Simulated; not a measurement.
# S4GeCdCu2, LDA: a self-consistent calculation at fixed positions

Program: an electronic-structure code (development build), plane waves with its own PAW datasets. The cell is a known structure type with other elements put in, then strained and with its atoms displaced. It was generated, and needn't be a real material.

## Input

Lengths are in Å, energies in eV and positions fractional. Keys for the starting density, mixing and convergence are left out.

```yaml
crystal:
  lattice:
    - [0.156488, 5.22074, 0.140946]
    - [5.619714, 0.156488, -0.168739]
    - [3.050194, 2.55322, -5.136333]
  atoms:
    - { symbol: S, position: [0.435256, 0.428472, 0.717756] }
    - { symbol: S, position: [0.628217, 0.128291, 0.276603] }
    - { symbol: S, position: [0.830259, 0.869115, 0.750179] }
    - { symbol: S, position: [0.144946, 0.544173, 0.286442] }
    - { symbol: Ge, position: [0.518869, 0.478199, 0.989845] }
    - { symbol: Cd, position: [0.997544, 0.032551, 0.007951] }
    - { symbol: Cu, position: [0.753944, 0.235658, 0.483551], spin: 1, spin_axis: [-0.81369, -0.26504, 0.51736] }
    - { symbol: Cu, position: [0.273381, 0.721211, 0.535571], spin: 1, spin_axis: [0.03433, 0.56475, -0.82455] }
kpoints:
  mp_grid: { grid: [4, 4, 4], shift: [0.0, 0.0, 0.0] }
magnetization:
  noncollinear: true
  spin_orbit: false
scf:
  occupations: { method: fermi_dirac }
hamiltonian:
  pseudopotentials: { kind: paw }
  xc: lda
basis:
  ecutwfc: 420
```

## Result

- Free energy: -28924.6147 eV per cell, -3615.5768 eV per atom (its zero depends on the PAW datasets)
- Energy extrapolated to zero smearing: -28924.6131 eV per cell
- Valence electrons: 96
- k-points at the start of the run: 36
- Spin: spinor wavefunctions, with every site's spin moment under 0.01 μB

Electrons near each atom are the smooth valence density's integral over a sphere (radii in Å: S 1.32, Ge 1.40, Cd 1.40, Cu 1.40). The spheres may overlap, only waves up to 11 Å⁻¹ are summed, and the values aren't ionic charges.

| Atom | Electrons |
|---|---|
| S 1 | 6.00 |
| S 2 | 5.77 |
| S 3 | 5.56 |
| S 4 | 5.37 |
| Ge 5 | 13.53 |
| Cd 6 | 18.81 |
| Cu 7 | 19.35 |
| Cu 8 | 19.09 |

Long-wave Fourier components of the smooth valence density, as the integral over the cell of the density times exp(-iG·r), in electrons:

| h k l | d, Å | Re | Im |
|---|---|---|---|
| 0 0 1 | 5.109 | -7.42 | 2.02 |
| 0 1 1 | 5.052 | -1.28 | -5.99 |
| 0 1 0 | 4.786 | 1.13 | -5.80 |
| 1 0 0 | 4.749 | 0.86 | 3.58 |
| 1 0 1 | 4.538 | 10.7 | -1.83 |
| 1 1 1 | 3.935 | -5.22 | -1.99 |
| 1 -1 0 | 3.705 | -5.05 | 10.3 |
| 1 -1 -1 | 3.124 | 51.1 | -15.0 |
| 1 1 2 | 3.122 | 49.5 | -15.2 |
| 1 1 0 | 3.114 | 52.8 | 9.25 |
| 0 1 2 | 2.997 | 12.5 | -5.75 |
| 1 0 -1 | 2.927 | 2.69 | 3.88 |
| 1 -1 1 | 2.889 | 49.8 | 1.48 |
| 0 1 -1 | 2.831 | 11.8 | -1.26 |

This state isn't known to be the ground state.
